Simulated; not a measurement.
# NiBr2, a composed functional: a self-consistent calculation at fixed positions

Program: an electronic-structure code (development build), plane waves with its own PAW datasets. The cell matches entry 1010054 of the Crystallography Open Database, at 1.018 times its volume per atom.

## Input

Lengths are in Å, energies in eV and positions fractional. Keys for the starting density, mixing and convergence are left out.

```yaml
crystal:
  lattice:
    - [1.86869346, 1.07889256, 6.13675914]
    - [-1.86869346, 1.07889256, 6.13675914]
    - [0.0, -2.15778512, 6.13675914]
  atoms:
    - { symbol: Ni, position: [0.0, 0.0, 0.0], spin: 2.0 }
    - { symbol: Br, position: [0.255, 0.255, 0.255] }
    - { symbol: Br, position: [0.745, 0.745, 0.745] }
kpoints:
  mp_grid: { grid: [6, 6, 6], shift: [0, 0, 0] }
magnetization:
  spin_polarized: true
scf:
  occupations: { method: fermi_dirac }
hamiltonian:
  pseudopotentials: { kind: paw }
  xc:
    exchange: pbe
    correlation: pbe
    exx: { coeff: 0.259, omega: 0.285 }
basis:
  ecutwfc: 420
```

## Result

- Free energy: -11410.5400 eV per cell, -3803.5133 eV per atom (its zero depends on the PAW datasets)
- Energy extrapolated to zero smearing: -11410.5400 eV per cell
- Valence electrons: 32
- k-points at the start of the run: 32
- Spin: collinear
- Total spin moment of the cell: about 2.0 μB

Electrons near each atom are the smooth valence density's integral over a sphere (radii in Å: Ni 1.38, Br 1.40). The spheres may overlap, only waves up to 11 Å⁻¹ are summed, and the values aren't ionic charges. The spin moments are the program's own, from other spheres that don't overlap.

| Atom | Electrons | Spin moment, μB |
|---|---|---|
| Ni 1 | 17.07 | 1.66 |
| Br 2 | 6.14 | 0.14 |
| Br 3 | 6.14 | 0.14 |

Long-wave Fourier components of the smooth valence density, as its integral over the cell times exp(-iG·r), in electrons:

| h k l | d, Å | Re | Im |
|---|---|---|---|
| 1 1 1 | 6.137 | 17.6 | 0.00 |
| 0 1 0 | 3.188 | 13.6 | 0.00 |
| 1 0 0 | 3.188 | 13.6 | 0.00 |
| 0 0 1 | 3.188 | 13.6 | 0.00 |
| 2 2 2 | 3.068 | 7.80 | 0.00 |
| 0 1 1 | 3.053 | 7.65 | 0.00 |
| 1 0 1 | 3.053 | 7.65 | 0.00 |
| 1 1 0 | 3.053 | 7.65 | 0.00 |
| 1 2 1 | 2.648 | 16.9 | 0.00 |
| 1 1 2 | 2.648 | 16.9 | 0.00 |
| 2 1 1 | 2.648 | 16.9 | 0.00 |
| 1 2 2 | 2.431 | 11.4 | 0.00 |
| 2 1 2 | 2.431 | 11.4 | 0.00 |
| 2 2 1 | 2.431 | 11.4 | 0.00 |

This state isn't known to be the ground state.
